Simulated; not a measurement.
# ScPd3, a composed functional: a self-consistent calculation at fixed positions

Program: an electronic-structure code (development build), plane waves with its own PAW datasets. The cell is a known structure type with other elements put in, at an estimated volume. It was generated, and needn't be a real material.

## Input

Lengths are in Å, energies in eV and positions fractional. Keys for the starting density, mixing and convergence are left out.

```yaml
crystal:
  lattice:
    - [4.012773, 0.0, 0.0]
    - [0.0, 4.012773, 0.0]
    - [0.0, 0.0, 4.012773]
  atoms:
    - { symbol: Sc, position: [0.0, 0.0, 0.0] }
    - { symbol: Pd, position: [0.0, 0.5, 0.5] }
    - { symbol: Pd, position: [0.5, 0.0, 0.5] }
    - { symbol: Pd, position: [0.5, 0.5, 0.0] }
kpoints:
  mp_grid: { grid: [5, 5, 5], shift: [0.5, 0.5, 0.5] }
magnetization:
  spin_polarized: false
scf:
  occupations: { method: fermi_dirac, width: 0.0295 }
  lower_state_search: "off"
hamiltonian:
  pseudopotentials: { kind: paw }
  xc: { exchange: r2scan, correlation: pbe }
basis:
  ecutwfc: 500
```

## Result

- Free energy: -23099.7663 eV per cell, -5774.9416 eV per atom (its zero depends on the PAW datasets)
- Energy extrapolated to zero smearing: -23099.7618 eV per cell
- Valence electrons: 65
- k-points at the start of the run: 10
- Spin: not polarised

Electrons near each atom are the smooth valence density's integral over a sphere (radii in Å: Sc 1.40, Pd 1.40). The spheres may overlap, only waves up to 11 Å⁻¹ are summed, and the values aren't ionic charges.

| Atom | Electrons |
|---|---|
| Sc 1 | 9.57 |
| Pd 2 | 17.41 |
| Pd 3 | 17.41 |
| Pd 4 | 17.41 |

Long-wave Fourier components of the smooth valence density, as its integral over the cell times exp(-iG·r), in electrons:

| h k l | d, Å | Re | Im |
|---|---|---|---|
| 0 0 1 | 4.013 | -6.33 | 0.00 |
| 0 1 0 | 4.013 | -6.33 | 0.00 |
| 1 0 0 | 4.013 | -6.33 | 0.00 |
| 0 1 1 | 2.837 | -5.21 | 0.00 |
| 0 1 -1 | 2.837 | -5.21 | 0.00 |
| 1 0 1 | 2.837 | -5.21 | 0.00 |
| 1 0 -1 | 2.837 | -5.21 | 0.00 |
| 1 1 0 | 2.837 | -5.21 | 0.00 |
| 1 -1 0 | 2.837 | -5.21 | 0.00 |
| 1 1 1 | 2.317 | 31.9 | 0.00 |
| 1 1 -1 | 2.317 | 31.9 | 0.00 |
| 1 -1 1 | 2.317 | 31.9 | 0.00 |
| 1 -1 -1 | 2.317 | 31.9 | 0.00 |
| 0 0 2 | 2.006 | 26.4 | 0.00 |

This state isn't known to be the ground state.
